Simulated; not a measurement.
# Sm4As4Te4, PBE: a self-consistent calculation at fixed positions

Program: an electronic-structure code (development build), plane waves with its own PAW datasets. The cell is strained, with displaced atoms. It was generated, and needn't be a real material.

## Input

Lengths are in Å, energies in eV and positions fractional. Keys for the starting density, mixing and convergence are left out.

```yaml
crystal:
  lattice:
    - [7.369416, -0.200487, 0.07215]
    - [-0.107431, 4.089136, -0.001085]
    - [0.094624, -0.002657, 10.028339]
  atoms:
    - { symbol: Sm, position: [0.216238, 0.284923, 0.332568] }
    - { symbol: Sm, position: [0.277044, 0.808973, 0.813257] }
    - { symbol: Sm, position: [0.713607, 0.224346, 0.179714] }
    - { symbol: Sm, position: [0.802552, 0.764347, 0.649945] }
    - { symbol: As, position: [0.109843, 0.244884, 0.045532] }
    - { symbol: As, position: [0.407214, 0.777248, 0.532581] }
    - { symbol: As, position: [0.567782, 0.261144, 0.470345] }
    - { symbol: As, position: [0.925606, 0.765473, 0.956839] }
    - { symbol: Te, position: [0.082674, 0.271166, 0.661344] }
    - { symbol: Te, position: [0.418593, 0.685356, 0.158384] }
    - { symbol: Te, position: [0.60777, 0.288529, 0.845836] }
    - { symbol: Te, position: [0.908554, 0.750098, 0.363484] }
kpoints:
  mp_grid: { grid: [3, 5, 2], shift: [0.0, 0.5, 0.5] }
magnetization:
  spin_polarized: false
scf:
  occupations: { method: fermi_dirac }
  lower_state_search: "off"
hamiltonian:
  pseudopotentials: { kind: paw }
  xc: pbe
basis:
  ecutwfc: 420
```

## Result

- Free energy: -80316.4384 eV per cell, -6693.0365 eV per atom (its zero depends on the PAW datasets)
- Energy extrapolated to zero smearing: -80314.8975 eV per cell
- Valence electrons: 188
- k-points at the start of the run: 15
- Spin: not polarised

Electrons near each atom are the smooth valence density's integral over a sphere (radii in Å: Sm 1.40, As 1.40, Te 1.40). The spheres may overlap, only waves up to 11 Å⁻¹ are summed, and the values aren't ionic charges.

| Atom | Electrons |
|---|---|
| Sm 1 | 13.81 |
| Sm 2 | 13.77 |
| Sm 3 | 13.72 |
| Sm 4 | 13.81 |
| As 5 | 13.99 |
| As 6 | 14.17 |
| As 7 | 14.17 |
| As 8 | 13.96 |
| Te 9 | 14.33 |
| Te 10 | 14.28 |
| Te 11 | 14.17 |
| Te 12 | 14.27 |

Long-wave Fourier components of the smooth valence density, as its integral over the cell times exp(-iG·r), in electrons:

| h k l | d, Å | Re | Im |
|---|---|---|---|
| 0 0 1 | 10.027 | -5.67 | 0.62 |
| 1 0 0 | 7.361 | 1.64 | -2.43 |
| 1 0 1 | 5.989 | 11.2 | 3.48 |
| 1 0 -1 | 5.880 | 12.2 | -5.72 |
| 0 0 2 | 5.013 | 1.01 | -1.12 |
| 1 0 2 | 4.181 | 0.37 | 2.43 |
| 1 0 -2 | 4.107 | -0.78 | 0.15 |
| 0 1 0 | 4.085 | -1.93 | -1.07 |
| 0 1 1 | 3.783 | -11.0 | 2.18 |
| 0 1 -1 | 3.783 | 10.9 | -9.34 |
| 2 0 0 | 3.680 | 2.58 | 0.04 |
| 1 -1 0 | 3.655 | 5.19 | -2.45 |
| 1 1 0 | 3.493 | 2.33 | 4.45 |
| 2 0 1 | 3.477 | 4.13 | -8.11 |

This state isn't known to be the ground state.
